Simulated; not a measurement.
# S2BiNi2, PBE: a self-consistent calculation at fixed positions

Program: an electronic-structure code (development build), plane waves with its own PAW datasets. The cell is a known structure type with other elements put in, at an estimated volume. It was generated, and needn't be a real material.

## Input

Lengths are in Å, energies in eV and positions fractional. Keys for the starting density, mixing and convergence are left out.

```yaml
crystal:
  lattice:
    - [0.0, 3.756575, 0.0]
    - [3.756575, 0.0, 0.0]
    - [1.878288, 1.878288, -6.356252]
  atoms:
    - { symbol: S, position: [0.36, 0.36, 0.28] }
    - { symbol: S, position: [0.64, 0.64, 0.72] }
    - { symbol: Bi, position: [0.0, 0.0, 0.0] }
    - { symbol: Ni, position: [0.75, 0.25, 0.5] }
    - { symbol: Ni, position: [0.25, 0.75, 0.5] }
kpoints:
  mp_grid: { grid: [5, 5, 3], shift: [0.5, 0.5, 0.0] }
magnetization:
  spin_polarized: false
scf:
  occupations: { method: fermi_dirac }
  lower_state_search: "off"
hamiltonian:
  pseudopotentials: { kind: paw }
  xc: pbe
basis:
  ecutwfc: 420
```

## Result

- Free energy: -25880.5684 eV per cell, -5176.1137 eV per atom (its zero depends on the PAW datasets)
- Energy extrapolated to zero smearing: -25880.4931 eV per cell
- Valence electrons: 63
- k-points at the start of the run: 24
- Spin: not polarised

Electrons near each atom are the smooth valence density's integral over a sphere (radii in Å: S 1.32, Bi 1.40, Ni 1.38). The spheres may overlap, only waves up to 11 Å⁻¹ are summed, and the values aren't ionic charges.

| Atom | Electrons |
|---|---|
| S 1 | 5.38 |
| S 2 | 5.38 |
| Bi 3 | 12.61 |
| Ni 4 | 17.82 |
| Ni 5 | 17.82 |

Long-wave Fourier components of the smooth valence density, as its integral over the cell times exp(-iG·r), in electrons:

| h k l | d, Å | Re | Im |
|---|---|---|---|
| 0 0 1 | 6.356 | -22.7 | 0.00 |
| 0 1 0 | 3.603 | 4.95 | 0.00 |
| 0 1 1 | 3.603 | 4.95 | 0.00 |
| 1 0 0 | 3.603 | 4.95 | 0.00 |
| 1 0 1 | 3.603 | 4.95 | 0.00 |
| 0 0 2 | 3.178 | 31.0 | 0.00 |
| 0 1 2 | 2.811 | 11.2 | 0.00 |
| 0 1 -1 | 2.811 | 11.2 | 0.00 |
| 1 0 2 | 2.811 | 11.2 | 0.00 |
| 1 0 -1 | 2.811 | 11.2 | 0.00 |
| 1 1 1 | 2.656 | -14.7 | 0.00 |
| 1 -1 0 | 2.656 | -14.7 | 0.00 |
| 1 1 0 | 2.451 | 29.8 | 0.00 |
| 1 1 2 | 2.451 | 29.8 | 0.00 |

This state isn't known to be the ground state.
